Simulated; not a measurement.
# As6V8, r2SCAN: a self-consistent calculation at fixed positions

Program: an electronic-structure code (development build), plane waves with its own PAW datasets. The cell is a slab in vacuum. It was generated, and needn't be a real material.

## Input

Lengths are in Å, energies in eV and positions fractional. Keys for the starting density, mixing and convergence are left out.

```yaml
crystal:
  lattice:
    - [3.374045, 0.0, 0.0]
    - [0.054093, -9.33477, 0.0]
    - [0.0, 0.0, 18.813326]
  atoms:
    - { symbol: As, position: [0.319879, 0.861744, 0.267367] }
    - { symbol: As, position: [0.324138, 0.348631, 0.165246] }
    - { symbol: V, position: [0.33721, 0.107846, 0.217943] }
    - { symbol: As, position: [0.311305, 0.699502, 0.08688] }
    - { symbol: As, position: [0.359817, 0.521387, 0.347219] }
    - { symbol: V, position: [0.343258, 0.608189, 0.218101] }
    - { symbol: V, position: [0.839419, 0.812258, 0.17202] }
    - { symbol: V, position: [0.840033, 0.404203, 0.261719] }
    - { symbol: V, position: [0.810325, 0.830988, 0.016442] }
    - { symbol: V, position: [0.293016, 0.202044, 0.0512] }
    - { symbol: As, position: [0.804231, 0.045465, 0.113263] }
    - { symbol: As, position: [0.846444, 0.172311, 0.318349] }
    - { symbol: V, position: [0.872544, 0.725738, 0.331827] }
    - { symbol: V, position: [0.83613, 0.493091, 0.101274] }
kpoints:
  mp_grid: { grid: [5, 2, 1], shift: [0.0, 0.0, 0.0] }
magnetization:
  spin_polarized: false
scf:
  occupations: { method: fermi_dirac }
  lower_state_search: "off"
hamiltonian:
  pseudopotentials: { kind: paw }
  xc: r2scan
basis:
  ecutwfc: 500
```

## Result

- Free energy: -52521.5866 eV per cell, -3751.5419 eV per atom (its zero depends on the PAW datasets)
- Energy extrapolated to zero smearing: -52521.2618 eV per cell
- Valence electrons: 194
- k-points at the start of the run: 6
- Spin: not polarised

Electrons near each atom are the smooth valence density's integral over a sphere (radii in Å: As 1.40, V 1.40). The spheres may overlap, only waves up to 11 Å⁻¹ are summed, and the values aren't ionic charges.

| Atom | Electrons |
|---|---|
| As 1 | 14.55 |
| As 2 | 14.56 |
| V 3 | 12.17 |
| As 4 | 14.51 |
| As 5 | 14.22 |
| V 6 | 12.37 |
| V 7 | 12.39 |
| V 8 | 12.32 |
| V 9 | 11.86 |
| V 10 | 11.84 |
| As 11 | 14.35 |
| As 12 | 14.04 |
| V 13 | 12.14 |
| V 14 | 12.09 |

Long-wave Fourier components of the smooth valence density, as its integral over the cell times exp(-iG·r), in electrons:

| h k l | d, Å | Re | Im |
|---|---|---|---|
| 0 0 1 | 18.813 | 54.2 | -144 |
| 0 0 2 | 9.407 | -49.0 | -41.2 |
| 0 1 0 | 9.335 | -7.27 | 13.0 |
| 0 1 1 | 8.362 | 16.0 | 14.5 |
| 0 1 -1 | 8.362 | 3.97 | -5.18 |
| 0 1 2 | 6.626 | 6.78 | -3.74 |
| 0 1 -2 | 6.626 | 10.2 | 10.2 |
| 0 0 3 | 6.271 | 11.8 | -4.37 |
| 0 1 3 | 5.205 | 1.65 | 12.3 |
| 0 1 -3 | 5.205 | -1.54 | 4.09 |
| 0 0 4 | 4.703 | -6.13 | -37.0 |
| 0 2 0 | 4.667 | -13.4 | -6.46 |
| 0 2 1 | 4.530 | -14.6 | 8.36 |
| 0 2 -1 | 4.530 | -4.56 | -1.02 |

This state isn't known to be the ground state.
